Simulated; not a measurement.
# Cu2S2Fe2O2, r2SCAN +U: a self-consistent calculation at fixed positions

Program: an electronic-structure code (development build), plane waves with its own PAW datasets. The cell is strained, with displaced atoms. It was generated, and needn't be a real material.

## Input

Lengths are in Å, energies in eV and positions fractional. Keys for the starting density, mixing and convergence are left out.

```yaml
crystal:
  lattice:
    - [3.877994, 0.001789, 0.000942]
    - [0.001789, 3.882923, -0.004855]
    - [0.00213, -0.010982, 8.777297]
  atoms:
    - { symbol: Cu, position: [0.755928, 0.252271, 0.495627] }
    - { symbol: Cu, position: [0.259394, 0.732329, 0.503534] }
    - { symbol: S, position: [0.257725, 0.250439, 0.342683] }
    - { symbol: S, position: [0.749056, 0.750527, 0.652821] }
    - { symbol: Fe, position: [0.260734, 0.744267, 0.001692] }
    - { symbol: Fe, position: [0.741978, 0.236432, 0.996811] }
    - { symbol: O, position: [0.255883, 0.241658, 0.923929] }
    - { symbol: O, position: [0.749424, 0.743659, 0.077726] }
kpoints:
  mp_grid: { grid: [5, 5, 2], shift: [0.5, 0.0, 0.5] }
magnetization:
  spin_polarized: true
scf:
  occupations: { method: fermi_dirac }
hamiltonian:
  pseudopotentials: { kind: paw }
  xc: r2scan
  hubbard:
    projectors: all-electron-ortho-atomic
    sites:
      - { species: Fe, l: d, u_eff: 5.37 }
      - { species: O, l: p, u_eff: 2.08 }
basis:
  ecutwfc: 500
```

## Result

- Free energy: -25178.5185 eV per cell, -3147.3148 eV per atom (its zero depends on the PAW datasets)
- Energy extrapolated to zero smearing: -25178.4360 eV per cell
- Valence electrons: 94
- k-points at the start of the run: 25
- Spin: collinear
- Total spin moment of the cell: about 0.0 μB

Electrons near each atom are the smooth valence density's integral over a sphere (radii in Å: Cu 1.40, S 1.32, Fe 1.40, O 0.95). The spheres may overlap, only waves up to 11 Å⁻¹ are summed, and the values aren't ionic charges. The spin moments are the program's own, from other spheres that don't overlap.

| Atom | Electrons | Spin moment, μB |
|---|---|---|
| Cu 1 | 18.61 | 0.00 |
| Cu 2 | 18.62 | 0.00 |
| S 3 | 5.27 | 0.00 |
| S 4 | 5.29 | 0.00 |
| Fe 5 | 15.40 | -3.43 |
| Fe 6 | 15.41 | 3.42 |
| O 7 | 5.77 | 0.00 |
| O 8 | 5.76 | 0.00 |

Long-wave Fourier components of the smooth valence density, as its integral over the cell times exp(-iG·r), in electrons:

| h k l | d, Å | Re | Im |
|---|---|---|---|
| 0 0 1 | 8.777 | -1.98 | -0.10 |
| 0 0 2 | 4.389 | 62.3 | 0.27 |
| 0 1 0 | 3.883 | -1.31 | -0.05 |
| 1 0 0 | 3.878 | -2.27 | 0.04 |
| 0 1 -1 | 3.554 | 3.73 | -0.19 |
| 1 0 1 | 3.548 | -1.50 | -0.10 |
| 0 1 1 | 3.548 | 1.50 | 0.26 |
| 1 0 -1 | 3.547 | -0.88 | -0.10 |
| 0 0 3 | 2.926 | -0.73 | 0.27 |
| 0 1 -2 | 2.912 | -15.3 | -0.42 |
| 1 0 2 | 2.907 | 8.16 | -0.09 |
| 1 0 -2 | 2.905 | -11.5 | 0.22 |
| 0 1 2 | 2.905 | 12.8 | 0.45 |
| 1 1 0 | 2.745 | 36.2 | 0.98 |

This state isn't known to be the ground state.
